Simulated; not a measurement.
# Hg15Sr8, a composed functional: a self-consistent calculation at fixed positions

Program: an electronic-structure code (development build), plane waves with its own PAW datasets. The cell is a crystal's, with a point defect. It was generated, and needn't be a real material.

## Input

Lengths are in Å, energies in eV and positions fractional. Keys for the starting density, mixing and convergence are left out.

```yaml
crystal:
  lattice:
    - [7.35168, 4.209432, 0.028586]
    - [-4.963334, 8.526622, -0.030752]
    - [4.951182, -0.034889, 7.849767]
  atoms:
    - { symbol: Hg, position: [0.056494, 0.31946, 0.234734] }
    - { symbol: Hg, position: [0.049994, 0.810731, 0.234183] }
    - { symbol: Hg, position: [0.299867, 0.188288, 0.751467] }
    - { symbol: Hg, position: [0.549626, 0.566992, 0.254634] }
    - { symbol: Hg, position: [0.290228, 0.685747, 0.75998] }
    - { symbol: Hg, position: [0.796113, 0.443098, 0.731107] }
    - { symbol: Hg, position: [0.794296, 0.937965, 0.755085] }
    - { symbol: Hg, position: [0.210333, 0.074301, 0.264328] }
    - { symbol: Hg, position: [0.212342, 0.558779, 0.263679] }
    - { symbol: Hg, position: [0.710394, 0.316975, 0.251469] }
    - { symbol: Hg, position: [0.439667, 0.433998, 0.75514] }
    - { symbol: Hg, position: [0.699304, 0.788676, 0.246489] }
    - { symbol: Hg, position: [0.469959, 0.941579, 0.755424] }
    - { symbol: Hg, position: [0.955828, 0.183727, 0.737998] }
    - { symbol: Hg, position: [0.946229, 0.697153, 0.75537] }
    - { symbol: Sr, position: [0.008487, 0.984428, 0.995488] }
    - { symbol: Sr, position: [0.999532, 0.504447, 0.998456] }
    - { symbol: Sr, position: [0.508801, 0.254287, 0.987851] }
    - { symbol: Sr, position: [0.262052, 0.391355, 0.500483] }
    - { symbol: Sr, position: [0.490112, 0.750559, 0.005222] }
    - { symbol: Sr, position: [0.262447, 0.877722, 0.497891] }
    - { symbol: Sr, position: [0.753431, 0.126469, 0.499418] }
    - { symbol: Sr, position: [0.741426, 0.631282, 0.491698] }
kpoints:
  mp_grid: { grid: [3, 2, 3], shift: [0.5, 0.5, 0.5] }
magnetization:
  spin_polarized: false
scf:
  occupations: { method: fermi_dirac, width: 0.0541 }
  lower_state_search: "off"
hamiltonian:
  pseudopotentials: { kind: paw }
  xc:
    exchange: { pbe: { weight: 1.0, kappa: 0.904, mu: 0.1008 } }
    correlation: pbesol
basis:
  ecutwfc: 420
```

## Result

- Free energy: -232271.3713 eV per cell, -10098.7553 eV per atom (its zero depends on the PAW datasets)
- Energy extrapolated to zero smearing: -232271.3188 eV per cell
- Valence electrons: 380
- k-points at the start of the run: 9
- Spin: not polarised

Electrons near each atom are the smooth valence density's integral over a sphere (radii in Å: Hg 1.40, Sr 1.40). The spheres may overlap, only waves up to 11 Å⁻¹ are summed, and the values aren't ionic charges.

| Atom | Electrons |
|---|---|
| Hg 1 | 18.65 |
| Hg 2 | 18.63 |
| Hg 3 | 18.67 |
| Hg 4 | 18.78 |
| Hg 5 | 18.67 |
| Hg 6 | 18.63 |
| Hg 7 | 18.70 |
| Hg 8 | 18.59 |
| Hg 9 | 18.67 |
| Hg 10 | 18.61 |
| Hg 11 | 18.70 |
| Hg 12 | 18.72 |
| Hg 13 | 18.67 |
| Hg 14 | 18.63 |
| Hg 15 | 18.68 |
| Sr 16 | 8.01 |
| Sr 17 | 8.03 |
| Sr 18 | 8.02 |
| Sr 19 | 8.02 |
| Sr 20 | 8.01 |
| Sr 21 | 8.01 |
| Sr 22 | 8.00 |
| Sr 23 | 8.03 |

Long-wave Fourier components of the smooth valence density, as its integral over the cell times exp(-iG·r), in electrons:

| h k l | d, Å | Re | Im |
|---|---|---|---|
| 0 1 0 | 9.393 | -21.5 | 9.68 |
| 0 0 1 | 7.827 | 0.22 | 18.9 |
| 1 0 1 | 7.471 | -5.16 | -17.6 |
| 1 0 0 | 7.430 | 14.2 | -6.46 |
| 0 1 -1 | 7.192 | -6.23 | -18.4 |
| 1 -1 1 | 6.328 | 0.07 | -19.0 |
| 1 1 0 | 6.273 | 8.95 | -9.32 |
| 1 -1 0 | 5.464 | 21.2 | 2.61 |
| 1 1 1 | 5.461 | -21.4 | -7.56 |
| 0 1 1 | 5.272 | 9.63 | 25.8 |
| 0 2 -1 | 4.713 | -13.6 | -9.26 |
| 0 2 0 | 4.697 | -13.8 | 8.34 |
| 1 -1 2 | 4.513 | -20.5 | -0.81 |
| 1 1 -1 | 4.475 | 17.8 | 16.6 |

This state isn't known to be the ground state.
